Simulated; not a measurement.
# Al2C2Mg, PBE: a self-consistent calculation at fixed positions

Program: an electronic-structure code (development build), plane waves with its own PAW datasets. The cell is strained, with displaced atoms. It was generated, and needn't be a real material.

## Input

Lengths are in Å, energies in eV and positions fractional. Keys for the starting density, mixing and convergence are left out.

```yaml
crystal:
  lattice:
    - [3.25004, 0.009085, -0.0555]
    - [-1.617152, 2.750936, 0.002804]
    - [-0.095601, -0.049619, 5.874243]
  atoms:
    - { symbol: Al, position: [0.337976, 0.646849, 0.381984] }
    - { symbol: Al, position: [0.646838, 0.327154, 0.604974] }
    - { symbol: C, position: [0.37127, 0.672087, 0.736226] }
    - { symbol: C, position: [0.673817, 0.334449, 0.269286] }
    - { symbol: Mg, position: [0.985749, 0.979457, 0.002959] }
kpoints:
  mp_grid: { grid: [6, 6, 3], shift: [0.0, 0.5, 0.0] }
magnetization:
  spin_polarized: false
scf:
  occupations: { method: fermi_dirac }
  lower_state_search: "off"
hamiltonian:
  pseudopotentials: { kind: paw }
  xc: pbe
basis:
  ecutwfc: 420
```

## Result

- Free energy: -3499.0848 eV per cell, -699.8170 eV per atom (its zero depends on the PAW datasets)
- Energy extrapolated to zero smearing: -3499.0846 eV per cell
- Valence electrons: 24
- k-points at the start of the run: 54
- Spin: not polarised

Electrons near each atom are the smooth valence density's integral over a sphere (radii in Å: Al 1.40, C 1.06, Mg 1.40). The spheres may overlap, only waves up to 11 Å⁻¹ are summed, and the values aren't ionic charges.

| Atom | Electrons |
|---|---|
| Al 1 | 3.58 |
| Al 2 | 3.58 |
| C 3 | 4.01 |
| C 4 | 4.10 |
| Mg 5 | 9.15 |

Long-wave Fourier components of the smooth valence density, as its integral over the cell times exp(-iG·r), in electrons:

| h k l | d, Å | Re | Im |
|---|---|---|---|
| 0 0 1 | 5.871 | 5.08 | -0.25 |
| 0 0 2 | 2.936 | 2.32 | -0.08 |
| 1 0 0 | 2.805 | 3.65 | 1.02 |
| 1 -1 0 | 2.792 | 4.61 | -0.03 |
| 0 1 0 | 2.755 | 4.14 | 0.89 |
| 1 0 -1 | 2.569 | 3.97 | 1.10 |
| 1 -1 -1 | 2.541 | 10.4 | -0.56 |
| 0 1 -1 | 2.511 | 10.2 | 0.93 |
| 1 -1 1 | 2.502 | 3.47 | 0.11 |
| 1 0 1 | 2.495 | 9.93 | -0.10 |
| 0 1 1 | 2.478 | 3.61 | 0.90 |
| 1 0 -2 | 2.067 | 7.90 | 0.51 |
| 1 -1 -2 | 2.043 | 6.19 | 0.00 |
| 0 1 -2 | 2.027 | 6.25 | 1.01 |

This state isn't known to be the ground state.
